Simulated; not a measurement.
# SO4Ni, HSE06: a self-consistent calculation at fixed positions

Program: an electronic-structure code (development build), plane waves with its own PAW datasets. The cell is a known structure type with other elements put in, then strained and with its atoms displaced. It was generated, and needn't be a real material.

## Input

Lengths are in Å, energies in eV and positions fractional. Keys for the starting density, mixing and convergence are left out.

```yaml
crystal:
  lattice:
    - [0.096021, 3.441788, 3.461118]
    - [3.368026, 0.080756, 3.476382]
    - [3.476616, 3.565642, -0.027833]
  atoms:
    - { symbol: S, position: [0.021538, 0.985234, 0.986018] }
    - { symbol: O, position: [0.881162, 0.885361, 0.870913] }
    - { symbol: O, position: [0.870983, 0.889883, 0.338377] }
    - { symbol: O, position: [0.362468, 0.869602, 0.885833] }
    - { symbol: O, position: [0.934544, 0.315698, 0.897249] }
    - { symbol: Ni, position: [0.765511, 0.751683, 0.712837], spin: 2.0 }
kpoints:
  mp_grid: { grid: [5, 5, 5], shift: [0, 0, 0] }
magnetization:
  spin_polarized: true
scf:
  occupations: { method: fermi_dirac }
hamiltonian:
  pseudopotentials: { kind: paw }
  xc: hse06
basis:
  ecutwfc: 420
```

## Result

- Free energy: -8999.8688 eV per cell, -1499.9781 eV per atom (its zero depends on the PAW datasets)
- Energy extrapolated to zero smearing: -8999.8688 eV per cell
- Valence electrons: 48
- k-points at the start of the run: 63
- Spin: collinear
- Total spin moment of the cell: about 2.0 μB

Electrons near each atom are the smooth valence density's integral over a sphere (radii in Å: S 1.32, O 0.95, Ni 1.38). The spheres may overlap, only waves up to 11 Å⁻¹ are summed, and the values aren't ionic charges. The spin moments are the program's own, from other spheres that don't overlap.

| Atom | Electrons | Spin moment, μB |
|---|---|---|
| S 1 | 12.54 | 0.01 |
| O 2 | 6.24 | 0.04 |
| O 3 | 6.41 | 0.08 |
| O 4 | 6.51 | 0.04 |
| O 5 | 6.42 | 0.04 |
| Ni 6 | 21.32 | 1.45 |

Long-wave Fourier components of the smooth valence density, as its integral over the cell times exp(-iG·r), in electrons:

| h k l | d, Å | Re | Im |
|---|---|---|---|
| 0 0 1 | 4.071 | 8.83 | 20.8 |
| 1 1 1 | 4.029 | 13.0 | -21.5 |
| 0 1 0 | 3.901 | 12.6 | 20.8 |
| 1 0 0 | 3.879 | 13.3 | 19.7 |
| 1 1 0 | 3.482 | -9.99 | 1.36 |
| 1 0 1 | 3.458 | -7.55 | -2.53 |
| 0 1 1 | 3.370 | -8.95 | -2.49 |
| 1 1 2 | 2.489 | 13.1 | 2.01 |
| 0 1 -1 | 2.469 | 13.9 | -3.61 |
| 2 1 1 | 2.439 | 13.0 | -1.04 |
| 1 0 -1 | 2.425 | 12.7 | -5.20 |
| 1 2 1 | 2.418 | 13.4 | 1.79 |
| 1 -1 0 | 2.345 | 13.9 | 1.62 |
| 1 0 2 | 2.125 | 1.21 | -6.03 |

This state isn't known to be the ground state.
